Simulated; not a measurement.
# Na, PBE: a self-consistent calculation at fixed positions

Program: an electronic-structure code (development build), plane waves with its own PAW datasets. The system is an isolated atom, molecule or cluster in a periodic box.

## Input

Lengths are in Å, energies in eV and positions fractional. Keys for the starting density, mixing and convergence are left out.

```yaml
crystal:
  lattice:
    - [10.110614, 0.0, 0.0]
    - [0.0, 8.823637, 0.0]
    - [0.0, 0.0, 10.936428]
  atoms:
    - { symbol: Na, position: [0.767972, 0.414765, 0.615652] }
kpoints:
  mp_grid: { grid: [1, 1, 1], shift: [0.0, 0.0, 0.0] }
magnetization:
  spin_polarized: false
scf:
  occupations: { method: gaussian, width: 0.1561 }
  lower_state_search: "off"
hamiltonian:
  pseudopotentials: { kind: paw }
  xc: pbe
basis:
  ecutwfc: 420
```

## Result

- Free energy: -1485.2512 eV per cell, -1485.2512 eV per atom (its zero depends on the PAW datasets)
- Energy extrapolated to zero smearing: -1485.2072 eV per cell
- Valence electrons: 9
- k-points at the start of the run: 1
- Spin: not polarised

Electrons near each atom are the smooth valence density's integral over a sphere (radii in Å: Na 1.40). The spheres may overlap, only waves up to 11 Å⁻¹ are summed, and the values aren't ionic charges.

| Atom | Electrons |
|---|---|
| Na 1 | 8.15 |

Long-wave Fourier components of the smooth valence density, as its integral over the cell times exp(-iG·r), in electrons:

| h k l | d, Å | Re | Im |
|---|---|---|---|
| 0 0 1 | 10.936 | -6.44 | 5.72 |
| 1 0 0 | 10.111 | 0.96 | 8.50 |
| 0 1 0 | 8.824 | -7.24 | -4.29 |
| 1 0 1 | 7.424 | -6.15 | -5.52 |
| 1 0 -1 | 7.424 | 4.76 | -6.76 |
| 0 1 1 | 6.867 | 8.01 | -1.55 |
| 0 1 -1 | 6.867 | 2.48 | 7.77 |
| 1 1 0 | 6.648 | 3.33 | -7.40 |
| 1 -1 0 | 6.648 | -4.90 | -6.46 |
| 1 1 1 | 5.681 | 2.37 | 7.54 |
| 1 1 -1 | 5.681 | -7.21 | 3.23 |
| 1 -1 1 | 5.681 | 7.75 | 1.54 |
| 1 -1 -1 | 5.681 | -0.62 | 7.87 |
| 0 0 2 | 5.468 | 0.92 | -7.81 |

This state isn't known to be the ground state.
